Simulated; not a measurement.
# Cs2Ag6Se4, r2SCAN: a self-consistent calculation at fixed positions

Program: an electronic-structure code (development build), plane waves with its own PAW datasets. The cell is a slab in vacuum. It was generated, and needn't be a real material.

## Input

Lengths are in Å, energies in eV and positions fractional. Keys for the starting density, mixing and convergence are left out.

```yaml
crystal:
  lattice:
    - [4.585682, 0.0, 0.0]
    - [-2.24653, 14.389447, 0.0]
    - [0.0, 0.0, 20.9661976]
  atoms:
    - { symbol: Cs, position: [0.239211, 0.81919, 0.45813989] }
    - { symbol: Cs, position: [0.121198, 0.592792, 0.59458553] }
    - { symbol: Ag, position: [0.787801, 0.976757, 0.56535868] }
    - { symbol: Ag, position: [0.554457, 0.428688, 0.48730799] }
    - { symbol: Se, position: [0.610842, 0.602191, 0.46674683] }
    - { symbol: Se, position: [0.723282, 0.789871, 0.59214506] }
    - { symbol: Ag, position: [0.087552, 0.566212, 0.40541448] }
    - { symbol: Ag, position: [0.991179, 0.350333, 0.41582464] }
    - { symbol: Se, position: [0.355883, 0.060694, 0.51003176] }
    - { symbol: Se, position: [0.994967, 0.348585, 0.54277106] }
    - { symbol: Ag, position: [0.880263, 0.175585, 0.56922638] }
    - { symbol: Ag, position: [0.436023, 0.233958, 0.48792173] }
kpoints:
  mp_grid: { grid: [4, 2, 1], shift: [0.0, 0.0, 0.0] }
magnetization:
  spin_polarized: false
scf:
  occupations: { method: fermi_dirac }
  lower_state_search: "off"
hamiltonian:
  pseudopotentials: { kind: paw }
  xc: r2scan
efield:
  axis: 3
  dipole_correction: true
  amplitude: -0.278
basis:
  ecutwfc: 500
```

## Result

- Free energy: -78909.0671 eV per cell, -6575.7556 eV per atom (its zero depends on the PAW datasets)
- Energy extrapolated to zero smearing: -78908.9976 eV per cell
- Valence electrons: 196
- k-points at the start of the run: 6
- Spin: not polarised

Electrons near each atom are the smooth valence density's integral over a sphere (radii in Å: Cs 1.40, Ag 1.40, Se 1.40). The spheres may overlap, only waves up to 11 Å⁻¹ are summed, and the values aren't ionic charges.

| Atom | Electrons |
|---|---|
| Cs 1 | 6.68 |
| Cs 2 | 6.69 |
| Ag 3 | 17.90 |
| Ag 4 | 18.04 |
| Se 5 | 15.01 |
| Se 6 | 14.85 |
| Ag 7 | 17.92 |
| Ag 8 | 17.89 |
| Se 9 | 14.92 |
| Se 10 | 14.98 |
| Ag 11 | 17.95 |
| Ag 12 | 18.00 |

Long-wave Fourier components of the smooth valence density, as the integral over the cell of the density times exp(-iG·r), in electrons:

| h k l | d, Å | Re | Im |
|---|---|---|---|
| 0 0 1 | 20.966 | -179 | 5.93 |
| 0 1 0 | 14.389 | -22.7 | -29.6 |
| 0 1 1 | 11.864 | 16.5 | 56.1 |
| 0 1 -1 | 11.864 | 22.2 | 5.10 |
| 0 0 2 | 10.483 | 135 | -10.3 |
| 0 1 2 | 8.473 | -8.17 | -76.8 |
| 0 1 -2 | 8.473 | -13.9 | 11.5 |
| 0 2 0 | 7.195 | 1.75 | 0.40 |
| 0 0 3 | 6.989 | -78.5 | 12.2 |
| 0 2 1 | 6.805 | -1.34 | -8.00 |
| 0 2 -1 | 6.805 | -2.66 | 6.53 |
| 0 1 3 | 6.287 | 2.83 | 85.0 |
| 0 1 -3 | 6.287 | 0.67 | -17.9 |
| 0 2 2 | 5.932 | 1.80 | 12.6 |

This state isn't known to be the ground state.
